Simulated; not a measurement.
# S4GeHgCu2, a composed functional: a self-consistent calculation at fixed positions

Program: an electronic-structure code (development build), plane waves with its own PAW datasets. The cell is strained, with displaced atoms. It was generated, and needn't be a real material.

## Input

Lengths are in Å, energies in eV and positions fractional. Keys for the starting density, mixing and convergence are left out.

```yaml
crystal:
  lattice:
    - [-0.012025, 5.598158, 0.041266]
    - [5.600279, -0.012025, 0.008799]
    - [2.785675, 2.753427, -5.333731]
  atoms:
    - { symbol: S, position: [0.457517, 0.420855, 0.70651] }
    - { symbol: S, position: [0.572084, 0.106126, 0.308809] }
    - { symbol: S, position: [0.864162, 0.87131, 0.736701] }
    - { symbol: S, position: [0.160867, 0.594266, 0.256686] }
    - { symbol: Ge, position: [0.478155, 0.462191, 0.032918] }
    - { symbol: Hg, position: [0.03702, 0.024255, 0.955293] }
    - { symbol: Cu, position: [0.743751, 0.2774, 0.472149] }
    - { symbol: Cu, position: [0.249389, 0.763574, 0.483791] }
kpoints:
  mp_grid: { grid: [4, 4, 4], shift: [0.0, 0.0, 0.0] }
magnetization:
  spin_polarized: false
scf:
  occupations: { method: fermi_dirac, width: 0.1457 }
  lower_state_search: "off"
hamiltonian:
  pseudopotentials: { kind: paw }
  xc: { exchange: { b88: 0.54, slater: 0.46 }, correlation: pbe }
basis:
  ecutwfc: 420
```

## Result

- Free energy: -34599.3506 eV per cell, -4324.9188 eV per atom (its zero depends on the PAW datasets)
- Energy extrapolated to zero smearing: -34599.3268 eV per cell
- Valence electrons: 96
- k-points at the start of the run: 36
- Spin: not polarised

Electrons near each atom are the smooth valence density's integral over a sphere (radii in Å: S 1.32, Ge 1.40, Hg 1.40, Cu 1.40). The spheres may overlap, only waves up to 11 Å⁻¹ are summed, and the values aren't ionic charges.

| Atom | Electrons |
|---|---|
| S 1 | 5.38 |
| S 2 | 5.45 |
| S 3 | 5.28 |
| S 4 | 5.42 |
| Ge 5 | 13.09 |
| Hg 6 | 18.53 |
| Cu 7 | 18.81 |
| Cu 8 | 18.70 |

Long-wave Fourier components of the smooth valence density, as its integral over the cell times exp(-iG·r), in electrons:

| h k l | d, Å | Re | Im |
|---|---|---|---|
| 0 0 1 | 5.358 | -9.58 | -2.38 |
| 1 0 0 | 4.992 | 0.81 | -5.08 |
| 0 1 0 | 4.970 | 2.41 | -4.26 |
| 0 1 1 | 4.957 | 3.28 | 2.70 |
| 1 0 1 | 4.932 | 4.67 | 1.60 |
| 1 -1 0 | 3.968 | -5.77 | -7.07 |
| 1 1 1 | 3.950 | -6.03 | 0.52 |
| 1 -1 -1 | 3.201 | 50.9 | -13.6 |
| 1 1 0 | 3.199 | 51.7 | 5.78 |
| 1 -1 1 | 3.176 | 51.8 | 19.1 |
| 1 1 2 | 3.161 | 50.8 | -4.02 |
| 1 0 -1 | 3.032 | 5.16 | -9.73 |
| 0 1 -1 | 3.016 | 5.51 | -9.10 |
| 0 1 2 | 3.007 | 4.41 | 7.82 |

This state isn't known to be the ground state.
